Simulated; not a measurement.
# KAs, r2SCAN: a self-consistent calculation at fixed positions

Program: an electronic-structure code (development build), plane waves with its own PAW datasets. The cell is a known structure type with other elements put in, at an estimated volume. It was generated, and needn't be a real material.

## Input

Lengths are in Å, energies in eV and positions fractional. Keys for the starting density, mixing and convergence are left out.

```yaml
crystal:
  lattice:
    - [0.0, 3.276775, 3.276775]
    - [3.276775, 0.0, 3.276775]
    - [3.276775, 3.276775, 0.0]
  atoms:
    - { symbol: K, position: [0.0, 0.0, 0.0] }
    - { symbol: As, position: [0.5, 0.5, 0.5] }
kpoints:
  mp_grid: { grid: [5, 5, 5], shift: [0.0, 0.0, 0.0] }
magnetization:
  spin_polarized: false
scf:
  occupations: { method: fermi_dirac }
  lower_state_search: "off"
hamiltonian:
  pseudopotentials: { kind: paw }
  xc: r2scan
basis:
  ecutwfc: 500
```

## Result

- Free energy: -6406.1137 eV per cell, -3203.0569 eV per atom (its zero depends on the PAW datasets)
- Energy extrapolated to zero smearing: -6406.0316 eV per cell
- Valence electrons: 24
- k-points at the start of the run: 10
- Spin: not polarised

Electrons near each atom are the smooth valence density's integral over a sphere (radii in Å: K 1.40, As 1.40). The spheres may overlap, only waves up to 11 Å⁻¹ are summed, and the values aren't ionic charges.

| Atom | Electrons |
|---|---|
| K 1 | 7.84 |
| As 2 | 13.70 |

Long-wave Fourier components of the smooth valence density, as the integral over the cell of the density times exp(-iG·r), in electrons:

| h k l | d, Å | Re | Im |
|---|---|---|---|
| 0 0 1 | 3.784 | -5.43 | 0.00 |
| 0 1 0 | 3.784 | -5.43 | 0.00 |
| 1 0 0 | 3.784 | -5.43 | 0.00 |
| 1 1 1 | 3.784 | -5.43 | 0.00 |
| 0 1 1 | 3.277 | 16.0 | 0.00 |
| 1 0 1 | 3.277 | 16.0 | 0.00 |
| 1 1 0 | 3.277 | 16.0 | 0.00 |
| 0 1 -1 | 2.317 | 12.0 | 0.00 |
| 1 0 -1 | 2.317 | 12.0 | 0.00 |
| 1 1 2 | 2.317 | 12.0 | 0.00 |
| 1 2 1 | 2.317 | 12.0 | 0.00 |
| 1 -1 0 | 2.317 | 12.0 | 0.00 |
| 2 1 1 | 2.317 | 12.0 | 0.00 |
| 0 1 2 | 1.976 | -4.15 | 0.00 |

This state isn't known to be the ground state.
